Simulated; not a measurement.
# V6Pt2, PBE: a self-consistent calculation at fixed positions

Program: an electronic-structure code (development build), plane waves with its own PAW datasets. The cell is a known structure type with other elements put in, at an estimated volume. It was generated, and needn't be a real material.

## Input

Lengths are in Å, energies in eV and positions fractional. Keys for the starting density, mixing and convergence are left out.

```yaml
crystal:
  lattice:
    - [4.904898, 0.0, 0.0]
    - [0.0, 4.904898, 0.0]
    - [0.0, 0.0, 4.904898]
  atoms:
    - { symbol: V, position: [0.25, 0.0, 0.5] }
    - { symbol: V, position: [0.5, 0.75, 0.0] }
    - { symbol: V, position: [0.75, 0.0, 0.5] }
    - { symbol: V, position: [0.5, 0.25, 0.0] }
    - { symbol: V, position: [0.0, 0.5, 0.75] }
    - { symbol: V, position: [0.0, 0.5, 0.25] }
    - { symbol: Pt, position: [0.0, 0.0, 0.0] }
    - { symbol: Pt, position: [0.5, 0.5, 0.5] }
kpoints:
  mp_grid: { grid: [4, 4, 4], shift: [0.0, 0.0, 0.0] }
magnetization:
  spin_polarized: false
scf:
  occupations: { method: methfessel_paxton, width: 0.1814 }
  lower_state_search: "off"
hamiltonian:
  pseudopotentials: { kind: paw }
  xc: pbe
basis:
  ecutwfc: 420
```

## Result

- Free energy: -42523.7387 eV per cell, -5315.4673 eV per atom (its zero depends on the PAW datasets)
- Energy extrapolated to zero smearing: -42523.7306 eV per cell
- Valence electrons: 114
- k-points at the start of the run: 10
- Spin: not polarised

Electrons near each atom are the smooth valence density's integral over a sphere (radii in Å: V 1.40, Pt 1.40). The spheres may overlap, only waves up to 11 Å⁻¹ are summed, and the values aren't ionic charges.

| Atom | Electrons |
|---|---|
| V 1 | 12.31 |
| V 2 | 12.31 |
| V 3 | 12.31 |
| V 4 | 12.31 |
| V 5 | 12.31 |
| V 6 | 12.31 |
| Pt 7 | 17.17 |
| Pt 8 | 17.17 |

Long-wave Fourier components of the smooth valence density, as its integral over the cell times exp(-iG·r), in electrons:

| h k l | d, Å | Re | Im |
|---|---|---|---|
| 0 1 1 | 3.468 | 6.01 | 0.00 |
| 0 1 -1 | 3.468 | 6.01 | 0.00 |
| 1 0 1 | 3.468 | 6.01 | 0.00 |
| 1 0 -1 | 3.468 | 6.01 | 0.00 |
| 1 1 0 | 3.468 | 6.01 | 0.00 |
| 1 -1 0 | 3.468 | 6.01 | 0.00 |
| 0 0 2 | 2.452 | 31.5 | 0.00 |
| 0 2 0 | 2.452 | 31.5 | 0.00 |
| 2 0 0 | 2.452 | 31.5 | 0.00 |
| 0 1 2 | 2.193 | 25.0 | 0.00 |
| 0 1 -2 | 2.193 | 25.0 | 0.00 |
| 0 2 1 | 2.193 | -25.0 | 0.00 |
| 0 2 -1 | 2.193 | -25.0 | 0.00 |
| 1 0 2 | 2.193 | -25.0 | 0.00 |

This state isn't known to be the ground state.
